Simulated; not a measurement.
# B2Ru3Sm, r2SCAN: a self-consistent calculation at fixed positions

Program: an electronic-structure code (development build), plane waves with its own PAW datasets. The cell matches entry 1510820 of the Crystallography Open Database, at 1.022 times its volume per atom.

## Input

Lengths are in Å, energies in eV and positions fractional. Keys for the starting density, mixing and convergence are left out.

```yaml
crystal:
  lattice:
    - [5.577176, 0.0, 0.0]
    - [-2.788588, 4.829979, 0.0]
    - [0.0, 0.0, 3.019291]
  atoms:
    - { symbol: B, position: [0.3333, 0.6667, 0.0] }
    - { symbol: B, position: [0.6666, 0.3333, 0.0] }
    - { symbol: Ru, position: [0.5, 0.0, 0.5] }
    - { symbol: Ru, position: [0.5, 0.5, 0.5] }
    - { symbol: Ru, position: [0.0, 0.5, 0.5] }
    - { symbol: Sm, position: [0.0, 0.0, 0.0] }
kpoints:
  mp_grid: { grid: [4, 4, 6], shift: [0.0, 0.0, 0.5] }
magnetization:
  spin_polarized: false
scf:
  occupations: { method: fermi_dirac }
  lower_state_search: standard
hamiltonian:
  pseudopotentials: { kind: paw }
  xc: r2scan
basis:
  ecutwfc: 500
```

## Result

- Free energy: -26241.1379 eV per cell, -4373.5230 eV per atom (its zero depends on the PAW datasets)
- Energy extrapolated to zero smearing: -26241.0036 eV per cell
- Valence electrons: 70
- k-points at the start of the run: 48 (the crystal's symmetry wasn't imposed)
- Spin: not polarised

Electrons near each atom are the smooth valence density's integral over a sphere (radii in Å: B 1.15, Ru 1.40, Sm 1.40). The spheres may overlap, only waves up to 11 Å⁻¹ are summed, and the values aren't ionic charges.

| Atom | Electrons |
|---|---|
| B 1 | 3.10 |
| B 2 | 3.10 |
| Ru 3 | 15.46 |
| Ru 4 | 15.45 |
| Ru 5 | 15.45 |
| Sm 6 | 13.78 |

Long-wave Fourier components of the smooth valence density, as its integral over the cell times exp(-iG·r), in electrons:

| h k l | d, Å | Re | Im |
|---|---|---|---|
| 0 1 0 | 4.830 | -3.05 | 0.00 |
| 1 0 0 | 4.830 | -3.05 | 0.00 |
| 1 -1 0 | 4.830 | -3.05 | 0.00 |
| 0 0 1 | 3.019 | -17.7 | 0.00 |
| 1 1 0 | 2.789 | 1.24 | 0.00 |
| 1 -2 0 | 2.789 | 1.24 | 0.00 |
| 2 -1 0 | 2.789 | 1.24 | 0.00 |
| 0 1 1 | 2.560 | 14.4 | 0.00 |
| 0 1 -1 | 2.560 | 14.4 | 0.00 |
| 1 0 1 | 2.560 | 14.4 | 0.00 |
| 1 0 -1 | 2.560 | 14.4 | 0.00 |
| 1 -1 1 | 2.560 | 14.4 | 0.00 |
| 1 -1 -1 | 2.560 | 14.4 | 0.00 |
| 0 2 0 | 2.415 | 28.6 | 0.00 |

This state isn't known to be the ground state.
